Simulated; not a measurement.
# H3MgK, a composed functional: a self-consistent calculation at fixed positions

Program: an electronic-structure code (development build), plane waves with its own PAW datasets. The cell matches entry 1539294 of the Crystallography Open Database, at 1.047 times its volume per atom.

## Input

Lengths are in Å, energies in eV and positions fractional. Keys for the starting density, mixing and convergence are left out.

```yaml
crystal:
  lattice:
    - [4.0865992, 0.0, 0.0]
    - [0.0, 4.0865992, 0.0]
    - [0.0, 0.0, 4.0865992]
  atoms:
    - { symbol: H, position: [0.0, 0.5, 0.5] }
    - { symbol: H, position: [0.5, 0.0, 0.5] }
    - { symbol: H, position: [0.5, 0.5, 0.0] }
    - { symbol: Mg, position: [0.5, 0.5, 0.5] }
    - { symbol: K, position: [0.0, 0.0, 0.0] }
kpoints:
  mp_grid: { grid: [5, 5, 5], shift: [0.0, 0.0, 0.0] }
magnetization:
  spin_polarized: false
scf:
  occupations: { method: fermi_dirac }
  lower_state_search: "off"
hamiltonian:
  pseudopotentials: { kind: paw }
  xc: { exchange: r2scan, correlation: pbe }
basis:
  ecutwfc: 500
```

## Result

- Free energy: -3519.0428 eV per cell, -703.8086 eV per atom (its zero depends on the PAW datasets)
- Energy extrapolated to zero smearing: -3519.0428 eV per cell
- Valence electrons: 22
- k-points at the start of the run: 10
- Spin: not polarised

Electrons near each atom are the smooth valence density's integral over a sphere (radii in Å: H 0.66, Mg 1.40, K 1.40). The spheres may overlap, only waves up to 11 Å⁻¹ are summed, and the values aren't ionic charges.

| Atom | Electrons |
|---|---|
| H 1 | 0.66 |
| H 2 | 0.66 |
| H 3 | 0.66 |
| Mg 4 | 8.90 |
| K 5 | 7.85 |

Long-wave Fourier components of the smooth valence density, as its integral over the cell times exp(-iG·r), in electrons:

| h k l | d, Å | Re | Im |
|---|---|---|---|
| 0 0 1 | 4.087 | -2.56 | 0.00 |
| 0 1 0 | 4.087 | -2.56 | 0.00 |
| 1 0 0 | 4.087 | -2.56 | 0.00 |
| 0 1 1 | 2.890 | 11.0 | 0.00 |
| 0 1 -1 | 2.890 | 11.0 | 0.00 |
| 1 0 1 | 2.890 | 11.0 | 0.00 |
| 1 0 -1 | 2.890 | 11.0 | 0.00 |
| 1 1 0 | 2.890 | 11.0 | 0.00 |
| 1 -1 0 | 2.890 | 11.0 | 0.00 |
| 1 1 1 | 2.359 | -0.55 | 0.00 |
| 1 1 -1 | 2.359 | -0.55 | 0.00 |
| 1 -1 1 | 2.359 | -0.55 | 0.00 |
| 1 -1 -1 | 2.359 | -0.55 | 0.00 |
| 0 0 2 | 2.043 | 10.5 | 0.00 |

This state isn't known to be the ground state.
